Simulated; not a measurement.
# O4K2F2S2, Hartree-Fock: a self-consistent calculation at fixed positions

Program: an electronic-structure code (development build), plane waves with its own PAW datasets. The cell is strained, with displaced atoms. It was generated, and needn't be a real material.

## Input

Lengths are in Å, energies in eV and positions fractional. Keys for the starting density, mixing and convergence are left out.

```yaml
crystal:
  lattice:
    - [7.103437, -0.027408, 0.030429]
    - [-0.022294, 5.728566, 0.038415]
    - [-1.427936, 0.035681, 4.483833]
  atoms:
    - { symbol: O, position: [0.685221, 0.025658, 0.338963] }
    - { symbol: O, position: [0.285904, 0.536473, 0.649122] }
    - { symbol: O, position: [0.298126, 0.946778, 0.660394] }
    - { symbol: O, position: [0.68791, 0.470038, 0.351126] }
    - { symbol: K, position: [0.28601, 0.214044, 0.111099] }
    - { symbol: K, position: [0.690616, 0.796068, 0.879728] }
    - { symbol: F, position: [0.881494, 0.237601, 0.802816] }
    - { symbol: F, position: [0.092117, 0.728858, 0.222765] }
    - { symbol: S, position: [0.820492, 0.213486, 0.441404] }
    - { symbol: S, position: [0.169051, 0.757093, 0.588841] }
kpoints:
  mp_grid: { grid: [2, 2, 3], shift: [0, 0, 0] }
magnetization:
  spin_polarized: false
scf:
  occupations: { method: methfessel_paxton, width: 0.0294 }
hamiltonian:
  pseudopotentials: { kind: paw }
  xc: hf
basis:
  ecutwfc: 420
```

## Result

The hybrid ran on the mesh above. Its free energy and density were then corrected to a 3×3×4 mesh, by adding the change that a PBE run showed between the two meshes.

- Free energy: -8656.4258 eV per cell, -865.6426 eV per atom (its zero depends on the PAW datasets)
- Valence electrons: 68
- k-points at the start of the run: 8
- Spin: not polarised

Electrons near each atom are the smooth valence density's integral over a sphere (radii in Å: O 0.95, K 1.40, F 0.96, S 1.32). The spheres may overlap, only waves up to 11 Å⁻¹ are summed, and the values aren't ionic charges.

| Atom | Electrons |
|---|---|
| O 1 | 6.08 |
| O 2 | 5.99 |
| O 3 | 6.14 |
| O 4 | 5.69 |
| K 5 | 7.80 |
| K 6 | 7.82 |
| F 7 | 6.89 |
| F 8 | 6.89 |
| S 9 | 7.48 |
| S 10 | 8.45 |

Long-wave Fourier components of the smooth valence density, as its integral over the cell times exp(-iG·r), in electrons:

| h k l | d, Å | Re | Im |
|---|---|---|---|
| 1 0 0 | 6.778 | 2.87 | 0.20 |
| 0 1 0 | 5.728 | 4.17 | 1.20 |
| 0 0 1 | 4.490 | -5.88 | 0.65 |
| 1 0 -1 | 4.398 | -3.68 | 0.26 |
| 1 -1 0 | 4.382 | -7.59 | 1.89 |
| 1 1 0 | 4.368 | 5.09 | 1.87 |
| 0 1 1 | 3.557 | -0.41 | -0.40 |
| 1 -1 -1 | 3.514 | 24.0 | 2.23 |
| 0 1 -1 | 3.511 | 4.64 | -2.76 |
| 1 1 -1 | 3.463 | -23.1 | -3.65 |
| 2 0 0 | 3.389 | -24.3 | -3.17 |
| 1 0 1 | 3.314 | 4.61 | 0.30 |
| 2 0 -1 | 3.205 | 18.6 | 3.97 |
| 2 -1 0 | 2.921 | -18.7 | -0.44 |

This state isn't known to be the ground state.
